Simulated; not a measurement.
# LiCs2F6Ga, HSE06: a self-consistent calculation at fixed positions

Program: an electronic-structure code (development build), plane waves with its own PAW datasets. The cell matches entry 1529579 of the Crystallography Open Database, at 1.035 times its volume per atom.

## Input

Lengths are in Å, energies in eV and positions fractional. Keys for the starting density, mixing and convergence are left out.

```yaml
crystal:
  lattice:
    - [3.160148, 5.473534, 0.0]
    - [-3.160148, 5.473534, 0.0]
    - [0.0, 0.0, 5.144027]
  atoms:
    - { symbol: Li, position: [0.0, 0.0, 0.5] }
    - { symbol: Cs, position: [0.3333, 0.3333, 0.2699] }
    - { symbol: Cs, position: [0.6666, 0.6667, 0.7301] }
    - { symbol: F, position: [0.1388, 0.1392, 0.7618] }
    - { symbol: F, position: [0.722, 0.1388, 0.7618] }
    - { symbol: F, position: [0.1392, 0.722, 0.7618] }
    - { symbol: F, position: [0.278, 0.8608, 0.2382] }
    - { symbol: F, position: [0.8608, 0.8612, 0.2382] }
    - { symbol: F, position: [0.8612, 0.278, 0.2382] }
    - { symbol: Ga, position: [0.0, 0.0, 0.0] }
kpoints:
  mp_grid: { grid: [2, 2, 3], shift: [0, 0, 0] }
magnetization:
  spin_polarized: false
scf:
  occupations: { method: methfessel_paxton, width: 0.1359 }
hamiltonian:
  pseudopotentials: { kind: paw }
  xc: hse06
basis:
  ecutwfc: 420
```

## Result

The hybrid ran on the mesh above. Its free energy and density were then corrected to a 4×4×4 mesh, by adding the change that a PBE run showed between the two meshes.

- Free energy: -20200.4355 eV per cell, -2020.0436 eV per atom (its zero depends on the PAW datasets)
- Valence electrons: 76
- k-points at the start of the run: 6
- Spin: not polarised

Electrons near each atom are the smooth valence density's integral over a sphere (radii in Å: Li 1.40, Cs 1.40, F 0.96, Ga 1.40). The spheres may overlap, only waves up to 11 Å⁻¹ are summed, and the values aren't ionic charges.

| Atom | Electrons |
|---|---|
| Li 1 | 3.56 |
| Cs 2 | 6.67 |
| Cs 3 | 6.67 |
| F 4 | 6.74 |
| F 5 | 6.74 |
| F 6 | 6.74 |
| F 7 | 6.74 |
| F 8 | 6.74 |
| F 9 | 6.74 |
| Ga 10 | 12.76 |

Long-wave Fourier components of the smooth valence density, as its integral over the cell times exp(-iG·r), in electrons:

| h k l | d, Å | Re | Im |
|---|---|---|---|
| 0 1 0 | 5.473 | 22.0 | 0.00 |
| 1 1 0 | 5.473 | 22.0 | 0.00 |
| 1 0 0 | 5.473 | 22.0 | 0.00 |
| 0 0 1 | 5.144 | 10.0 | 0.00 |
| 0 1 1 | 3.748 | 8.52 | 0.00 |
| 0 1 -1 | 3.748 | 10.0 | 0.00 |
| 1 1 1 | 3.748 | 10.0 | 0.00 |
| 1 1 -1 | 3.748 | 8.52 | 0.00 |
| 1 0 1 | 3.748 | 8.52 | 0.00 |
| 1 0 -1 | 3.748 | 10.0 | 0.00 |
| 1 2 0 | 3.160 | 9.30 | 0.06 |
| 1 -1 0 | 3.160 | 9.30 | 0.06 |
| 2 1 0 | 3.160 | 9.30 | -0.05 |
| 0 2 0 | 2.737 | -5.69 | 0.00 |

This state isn't known to be the ground state.
